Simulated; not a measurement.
# TaS2, PBE: a self-consistent calculation at fixed positions

Program: an electronic-structure code (development build), plane waves with its own PAW datasets. The cell is a known structure type with other elements put in, then strained and with its atoms displaced. It was generated, and needn't be a real material.

## Input

Lengths are in Å, energies in eV and positions fractional. Keys for the starting density, mixing and convergence are left out.

```yaml
crystal:
  lattice:
    - [-3.268296, -0.010487, -0.052997]
    - [1.82269, -0.002466, 11.60788]
    - [1.643298, 2.874418, 0.024608]
  atoms:
    - { symbol: Ta, position: [0.962736, 0.994458, 0.060394] }
    - { symbol: S, position: [0.196851, 0.843589, 0.677853] }
    - { symbol: S, position: [0.456376, 0.123306, 0.678323] }
kpoints:
  mp_grid: { grid: [6, 2, 6], shift: [0.5, 0.0, 0.5] }
magnetization:
  spin_polarized: false
scf:
  occupations: { method: gaussian, width: 0.047 }
  lower_state_search: "off"
hamiltonian:
  pseudopotentials: { kind: paw }
  xc: pbe
basis:
  ecutwfc: 420
```

## Result

- Free energy: -11738.7724 eV per cell, -3912.9241 eV per atom (its zero depends on the PAW datasets)
- Energy extrapolated to zero smearing: -11738.7699 eV per cell
- Valence electrons: 25
- k-points at the start of the run: 36
- Spin: not polarised

Electrons near each atom are the smooth valence density's integral over a sphere (radii in Å: Ta 1.40, S 1.32). The spheres may overlap, only waves up to 11 Å⁻¹ are summed, and the values aren't ionic charges.

| Atom | Electrons |
|---|---|
| Ta 1 | 11.38 |
| S 2 | 5.32 |
| S 3 | 5.62 |

Long-wave Fourier components of the smooth valence density, as its integral over the cell times exp(-iG·r), in electrons:

| h k l | d, Å | Re | Im |
|---|---|---|---|
| 0 1 0 | 11.577 | 19.5 | 1.21 |
| 0 2 0 | 5.788 | 8.73 | 0.38 |
| 0 3 0 | 3.859 | 2.25 | -1.08 |
| 0 4 0 | 2.894 | 1.93 | -1.02 |
| 0 0 1 | 2.869 | 3.62 | 2.08 |
| 1 -1 -1 | 2.835 | 2.68 | 7.43 |
| 1 -1 0 | 2.820 | 3.33 | -2.71 |
| 1 0 -1 | 2.816 | 3.05 | 6.10 |
| 1 0 0 | 2.801 | 4.36 | -1.42 |
| 0 1 -1 | 2.786 | 4.43 | -0.37 |
| 0 1 1 | 2.784 | 4.05 | 0.51 |
| 1 -2 -1 | 2.695 | 3.76 | 5.29 |
| 1 -2 0 | 2.683 | 3.96 | -1.03 |
| 1 1 -1 | 2.647 | 4.76 | 3.06 |

This state isn't known to be the ground state.
